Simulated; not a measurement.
# Mn4P4Er4, PBE: a self-consistent calculation at fixed positions

Program: an electronic-structure code (development build), plane waves with its own PAW datasets. The cell is a known structure type with other elements put in, then strained and with its atoms displaced. It was generated, and needn't be a real material.

## Input

Lengths are in Å, energies in eV and positions fractional. Keys for the starting density, mixing and convergence are left out.

```yaml
crystal:
  lattice:
    - [6.875615, 0.02951, 0.020268]
    - [0.017248, 4.017285, 0.00019]
    - [0.023497, 0.000377, 8.216544]
  atoms:
    - { symbol: Mn, position: [0.165885, 0.263871, 0.048685] }
    - { symbol: Mn, position: [0.354035, 0.752114, 0.57442] }
    - { symbol: Mn, position: [0.645671, 0.273138, 0.461747] }
    - { symbol: Mn, position: [0.844881, 0.773195, 0.967282] }
    - { symbol: P, position: [0.254305, 0.244762, 0.386048] }
    - { symbol: P, position: [0.240612, 0.702332, 0.848706] }
    - { symbol: P, position: [0.76717, 0.226686, 0.120785] }
    - { symbol: P, position: [0.723939, 0.751976, 0.628885] }
    - { symbol: Er, position: [0.036681, 0.243669, 0.689433] }
    - { symbol: Er, position: [0.502714, 0.685175, 0.197972] }
    - { symbol: Er, position: [0.501732, 0.265377, 0.800008] }
    - { symbol: Er, position: [0.977638, 0.728954, 0.333352] }
kpoints:
  mp_grid: { grid: [3, 5, 3], shift: [0.0, 0.5, 0.5] }
magnetization:
  spin_polarized: false
scf:
  occupations: { method: fermi_dirac }
  lower_state_search: "off"
hamiltonian:
  pseudopotentials: { kind: paw }
  xc: pbe
basis:
  ecutwfc: 420
```

## Result

- Free energy: -66966.9924 eV per cell, -5580.5827 eV per atom (its zero depends on the PAW datasets)
- Energy extrapolated to zero smearing: -66965.7327 eV per cell
- Valence electrons: 168
- k-points at the start of the run: 23
- Spin: not polarised

Electrons near each atom are the smooth valence density's integral over a sphere (radii in Å: Mn 1.40, P 1.39, Er 1.40). The spheres may overlap, only waves up to 11 Å⁻¹ are summed, and the values aren't ionic charges.

| Atom | Electrons |
|---|---|
| Mn 1 | 14.18 |
| Mn 2 | 14.48 |
| Mn 3 | 14.35 |
| Mn 4 | 14.34 |
| P 5 | 4.52 |
| P 6 | 4.73 |
| P 7 | 4.63 |
| P 8 | 4.58 |
| Er 9 | 20.08 |
| Er 10 | 20.06 |
| Er 11 | 20.16 |
| Er 12 | 20.03 |

Long-wave Fourier components of the smooth valence density, as its integral over the cell times exp(-iG·r), in electrons:

| h k l | d, Å | Re | Im |
|---|---|---|---|
| 0 0 1 | 8.216 | -4.59 | 3.88 |
| 1 0 0 | 6.875 | -2.95 | -1.82 |
| 1 0 1 | 5.288 | 9.89 | -1.63 |
| 1 0 -1 | 5.258 | -6.99 | 2.14 |
| 0 0 2 | 4.108 | -9.96 | -3.85 |
| 0 1 0 | 4.017 | -11.2 | -1.54 |
| 0 1 1 | 3.609 | 37.8 | 5.84 |
| 0 1 -1 | 3.609 | -37.3 | -8.72 |
| 1 0 2 | 3.536 | -8.95 | 10.1 |
| 1 0 -2 | 3.518 | 22.5 | -0.21 |
| 1 1 0 | 3.482 | 0.55 | 2.76 |
| 1 -1 0 | 3.456 | 14.9 | -0.22 |
| 2 0 0 | 3.438 | 36.2 | -3.31 |
| 1 1 1 | 3.209 | -23.1 | 2.66 |

This state isn't known to be the ground state.
